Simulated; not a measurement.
# Fe2O, r2SCAN: a self-consistent calculation at fixed positions

Program: an electronic-structure code (development build), plane waves with its own PAW datasets. The system is an isolated atom, molecule or cluster in a periodic box.

## Input

Lengths are in Å, energies in eV and positions fractional. Keys for the starting density, mixing and convergence are left out.

```yaml
crystal:
  lattice:
    - [11.690595, 0.0, 0.0]
    - [0.0, 12.002282, 0.0]
    - [0.0, 0.0, 12.454124]
  atoms:
    - { symbol: Fe, position: [0.571225924, 0.582360727, 0.402487091] }
    - { symbol: O, position: [0.501936313, 0.429233619, 0.466787885] }
    - { symbol: Fe, position: [0.428774076, 0.417639273, 0.597512909] }
kpoints:
  mp_grid: { grid: [1, 1, 1], shift: [0.0, 0.0, 0.0] }
magnetization:
  spin_polarized: false
scf:
  occupations: { method: fermi_dirac }
  lower_state_search: "off"
hamiltonian:
  pseudopotentials: { kind: paw }
  xc: r2scan
basis:
  ecutwfc: 500
```

## Result

- Free energy: -9525.6114 eV per cell, -3175.2038 eV per atom (its zero depends on the PAW datasets)
- Energy extrapolated to zero smearing: -9525.4363 eV per cell
- Valence electrons: 38
- k-points at the start of the run: 1
- Spin: not polarised

Electrons near each atom are the smooth valence density's integral over a sphere (radii in Å: Fe 1.40, O 0.95). The spheres may overlap, only waves up to 11 Å⁻¹ are summed, and the values aren't ionic charges.

| Atom | Electrons |
|---|---|
| Fe 1 | 14.84 |
| O 2 | 5.48 |
| Fe 3 | 15.24 |

Long-wave Fourier components of the smooth valence density, as its integral over the cell times exp(-iG·r), in electrons:

| h k l | d, Å | Re | Im |
|---|---|---|---|
| 0 0 1 | 12.454 | -31.5 | -1.33 |
| 0 1 0 | 12.002 | -32.4 | -2.64 |
| 1 0 0 | 11.691 | -34.0 | 0.12 |
| 0 1 1 | 8.642 | 34.8 | 3.73 |
| 0 1 -1 | 8.642 | 19.0 | 1.39 |
| 1 0 1 | 8.524 | 35.6 | 1.21 |
| 1 0 -1 | 8.524 | 20.9 | -1.35 |
| 1 1 0 | 8.374 | 22.7 | 2.50 |
| 1 -1 0 | 8.374 | 35.3 | -2.69 |
| 1 1 1 | 6.949 | -32.2 | -3.55 |
| 1 1 -1 | 6.949 | -5.87 | -1.36 |
| 1 -1 1 | 6.949 | -28.5 | 1.40 |
| 1 -1 -1 | 6.949 | -29.8 | 3.71 |
| 0 0 2 | 6.227 | 15.3 | 2.36 |

This state isn't known to be the ground state.
